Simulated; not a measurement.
# Be2Mo, PBE: a self-consistent calculation at fixed positions

Program: an electronic-structure code (development build), plane waves with its own PAW datasets. The cell is a known structure type with other elements put in, then strained and with its atoms displaced. It was generated, and needn't be a real material.

## Input

Lengths are in Å, energies in eV and positions fractional. Keys for the starting density, mixing and convergence are left out.

```yaml
crystal:
  lattice:
    - [0.00919, 2.371659, 2.339234]
    - [2.363588, 0.01707, 2.331355]
    - [2.401116, 2.401307, -0.020458]
  atoms:
    - { symbol: Be, position: [0.243191, 0.253717, 0.23899] }
    - { symbol: Be, position: [0.728894, 0.765468, 0.772722] }
    - { symbol: Mo, position: [0.004409, 0.021462, 0.9908] }
kpoints:
  mp_grid: { grid: [7, 7, 6], shift: [0.0, 0.5, 0.5] }
magnetization:
  spin_polarized: false
scf:
  occupations: { method: fermi_dirac }
  lower_state_search: "off"
hamiltonian:
  pseudopotentials: { kind: paw }
  xc: pbe
basis:
  ecutwfc: 420
```

## Result

- Free energy: -5135.7296 eV per cell, -1711.9099 eV per atom (its zero depends on the PAW datasets)
- Energy extrapolated to zero smearing: -5135.7073 eV per cell
- Valence electrons: 18
- k-points at the start of the run: 147
- Spin: not polarised

Electrons near each atom are the smooth valence density's integral over a sphere (radii in Å: Be 1.31, Mo 1.40). The spheres may overlap, only waves up to 11 Å⁻¹ are summed, and the values aren't ionic charges.

| Atom | Electrons |
|---|---|
| Be 1 | 3.83 |
| Be 2 | 3.86 |
| Mo 3 | 13.78 |

Long-wave Fourier components of the smooth valence density, as its integral over the cell times exp(-iG·r), in electrons:

| h k l | d, Å | Re | Im |
|---|---|---|---|
| 0 0 1 | 2.767 | 7.24 | 0.41 |
| 1 1 1 | 2.735 | 6.84 | -0.73 |
| 1 0 0 | 2.721 | 6.90 | -0.20 |
| 0 1 0 | 2.709 | 6.91 | -0.94 |
| 1 0 1 | 2.378 | 5.20 | 0.14 |
| 0 1 1 | 2.377 | 5.21 | -0.39 |
| 1 1 0 | 2.345 | 5.06 | -0.96 |
| 1 1 2 | 1.698 | 3.04 | -0.14 |
| 1 0 -1 | 1.680 | 2.96 | -0.26 |
| 0 1 -1 | 1.674 | 2.92 | -0.57 |
| 2 1 1 | 1.665 | 2.82 | -0.38 |
| 1 -1 0 | 1.665 | 2.86 | 0.30 |
| 1 2 1 | 1.660 | 2.75 | -0.68 |
| 0 1 2 | 1.445 | 1.95 | -0.05 |

This state isn't known to be the ground state.
